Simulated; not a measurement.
# N4W3, r2SCAN with spin-orbit coupling: a self-consistent calculation at fixed positions

Program: an electronic-structure code (development build), plane waves with its own PAW datasets. The cell is strained, with displaced atoms. It was generated, and needn't be a real material.

## Input

Lengths are in Å, energies in eV and positions fractional. Keys for the starting density, mixing and convergence are left out.

```yaml
crystal:
  lattice:
    - [4.188186, -0.00833, -0.069579]
    - [-0.00833, 4.197713, 0.00032]
    - [-0.069579, 0.00032, 4.080281]
  atoms:
    - { symbol: "N", position: [0.494058, 0.520676, 0.505448] }
    - { symbol: "N", position: [0.520777, 0.995623, 0.977207] }
    - { symbol: "N", position: [0.018326, 0.482436, 0.993091] }
    - { symbol: "N", position: [0.993704, 0.991846, 0.520838] }
    - { symbol: W, position: [0.499612, 0.509023, 0.002223], spin: 1, spin_axis: [-0.01705, 8.0e-05, 0.99985] }
    - { symbol: W, position: [0.957351, 0.489048, 0.512563], spin: 1, spin_axis: [-0.01705, 8.0e-05, 0.99985] }
    - { symbol: W, position: [0.514598, 0.007208, 0.499605], spin: 1, spin_axis: [-0.01705, 8.0e-05, 0.99985] }
kpoints:
  mp_grid: { grid: [4, 4, 5], shift: [0.0, 0.5, 0.5] }
magnetization:
  noncollinear: true
  spin_orbit: true
scf:
  occupations: { method: cold, width: 0.1242 }
hamiltonian:
  pseudopotentials: { kind: paw_fr }
  xc: r2scan
basis:
  ecutwfc: 500
```

## Result

- Free energy: -32659.0142 eV per cell, -4665.5735 eV per atom (its zero depends on the PAW datasets)
- Energy extrapolated to zero smearing: -32659.0140 eV per cell
- Valence electrons: 62
- k-points at the start of the run: 80
- Spin: spinor wavefunctions, with every site's spin moment under 0.01 μB

Electrons near each atom are the smooth valence density's integral over a sphere (radii in Å: N 1.02, W 1.40). The spheres may overlap, only waves up to 11 Å⁻¹ are summed, and the values aren't ionic charges.

| Atom | Electrons |
|---|---|
| N 1 | 5.47 |
| N 2 | 5.16 |
| N 3 | 5.14 |
| N 4 | 5.09 |
| W 5 | 13.20 |
| W 6 | 13.25 |
| W 7 | 13.22 |

Long-wave Fourier components of the smooth valence density, as its integral over the cell times exp(-iG·r), in electrons:

| h k l | d, Å | Re | Im |
|---|---|---|---|
| 0 1 0 | 4.198 | -9.53 | -0.18 |
| 1 0 0 | 4.186 | -9.88 | 3.60 |
| 0 0 1 | 4.079 | -9.40 | 2.03 |
| 1 0 -1 | 2.972 | -6.68 | -3.31 |
| 1 -1 0 | 2.970 | -6.96 | 1.11 |
| 1 1 0 | 2.958 | -6.65 | -1.47 |
| 0 1 1 | 2.925 | -7.08 | 0.56 |
| 0 1 -1 | 2.925 | -7.08 | 0.15 |
| 1 0 1 | 2.873 | -6.79 | -1.90 |
| 1 -1 -1 | 2.429 | 5.60 | 2.39 |
| 1 1 -1 | 2.422 | 5.06 | 1.68 |
| 1 -1 1 | 2.374 | 5.28 | 1.18 |
| 1 1 1 | 2.368 | 4.96 | 0.51 |
| 0 2 0 | 2.099 | 21.9 | -0.01 |

This state isn't known to be the ground state.
